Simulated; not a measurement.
# Ho4Ba2Ni2O10, PBE: a self-consistent calculation at fixed positions

Program: an electronic-structure code (development build), plane waves with its own PAW datasets. The cell is disordered. It was generated, and needn't be a real material.

## Input

Lengths are in Å, energies in eV and positions fractional. Keys for the starting density, mixing and convergence are left out.

```yaml
crystal:
  lattice:
    - [7.079577, -0.428036, 1.70475]
    - [-0.156594, 6.654044, -0.183437]
    - [0.422773, -0.313037, 5.733579]
  atoms:
    - { symbol: Ho, position: [0.757457, 0.35118, 0.790383] }
    - { symbol: Ho, position: [0.318243, 0.996605, 0.208764] }
    - { symbol: Ho, position: [0.253643, 0.539836, 0.444112] }
    - { symbol: Ho, position: [0.397115, 0.587522, 0.894172] }
    - { symbol: Ba, position: [0.980631, 0.760937, 0.93893] }
    - { symbol: Ba, position: [0.890834, 0.214967, 0.227629] }
    - { symbol: Ni, position: [0.678068, 0.942671, 0.819512] }
    - { symbol: Ni, position: [0.899054, 0.6268, 0.425659] }
    - { symbol: O, position: [0.544855, 0.822409, 0.33828] }
    - { symbol: O, position: [0.470539, 0.329984, 0.143799] }
    - { symbol: O, position: [0.278937, 0.066522, 0.635722] }
    - { symbol: O, position: [0.991719, 0.916233, 0.450927] }
    - { symbol: O, position: [0.63609, 0.605772, 0.214282] }
    - { symbol: O, position: [0.094101, 0.213087, 0.513513] }
    - { symbol: O, position: [0.243305, 0.25256, 0.988798] }
    - { symbol: O, position: [0.482963, 0.246547, 0.411404] }
    - { symbol: O, position: [0.461642, 0.16191, 0.793236] }
    - { symbol: O, position: [0.389117, 0.88674, 0.702585] }
kpoints:
  mp_grid: { grid: [3, 3, 4], shift: [0.0, 0.0, 0.5] }
magnetization:
  spin_polarized: false
scf:
  occupations: { method: fermi_dirac }
  lower_state_search: "off"
hamiltonian:
  pseudopotentials: { kind: paw }
  xc: pbe
basis:
  ecutwfc: 420
```

## Result

- Free energy: -74503.6660 eV per cell, -4139.0926 eV per atom (its zero depends on the PAW datasets)
- Energy extrapolated to zero smearing: -74502.3165 eV per cell
- Valence electrons: 200
- k-points at the start of the run: 18
- Spin: not polarised

Electrons near each atom are the smooth valence density's integral over a sphere (radii in Å: Ho 1.40, Ba 1.40, Ni 1.38, O 0.95). The spheres may overlap, only waves up to 11 Å⁻¹ are summed, and the values aren't ionic charges.

| Atom | Electrons |
|---|---|
| Ho 1 | 19.10 |
| Ho 2 | 19.06 |
| Ho 3 | 19.05 |
| Ho 4 | 19.09 |
| Ba 5 | 7.51 |
| Ba 6 | 7.51 |
| Ni 7 | 17.29 |
| Ni 8 | 17.59 |
| O 9 | 5.43 |
| O 10 | 5.55 |
| O 11 | 5.40 |
| O 12 | 5.50 |
| O 13 | 5.47 |
| O 14 | 5.52 |
| O 15 | 5.52 |
| O 16 | 5.43 |
| O 17 | 5.44 |
| O 18 | 5.51 |

Long-wave Fourier components of the smooth valence density, as its integral over the cell times exp(-iG·r), in electrons:

| h k l | d, Å | Re | Im |
|---|---|---|---|
| 1 0 0 | 6.927 | -22.9 | -12.3 |
| 0 1 0 | 6.621 | -6.35 | 4.09 |
| 0 0 1 | 5.470 | -6.05 | 4.58 |
| 1 0 1 | 5.108 | -49.7 | -2.70 |
| 1 -1 0 | 4.951 | -8.23 | -6.51 |
| 1 1 0 | 4.636 | -7.50 | 0.48 |
| 0 1 -1 | 4.346 | 2.78 | -7.90 |
| 1 -1 1 | 4.265 | -13.0 | -5.09 |
| 0 1 1 | 4.098 | 15.9 | -5.85 |
| 1 1 1 | 3.855 | 6.76 | 6.48 |
| 1 0 -1 | 3.774 | -3.55 | 17.7 |
| 2 0 0 | 3.463 | -19.9 | 34.6 |
| 2 0 1 | 3.432 | 5.27 | -15.1 |
| 0 2 0 | 3.310 | 18.4 | -9.33 |

This state isn't known to be the ground state.
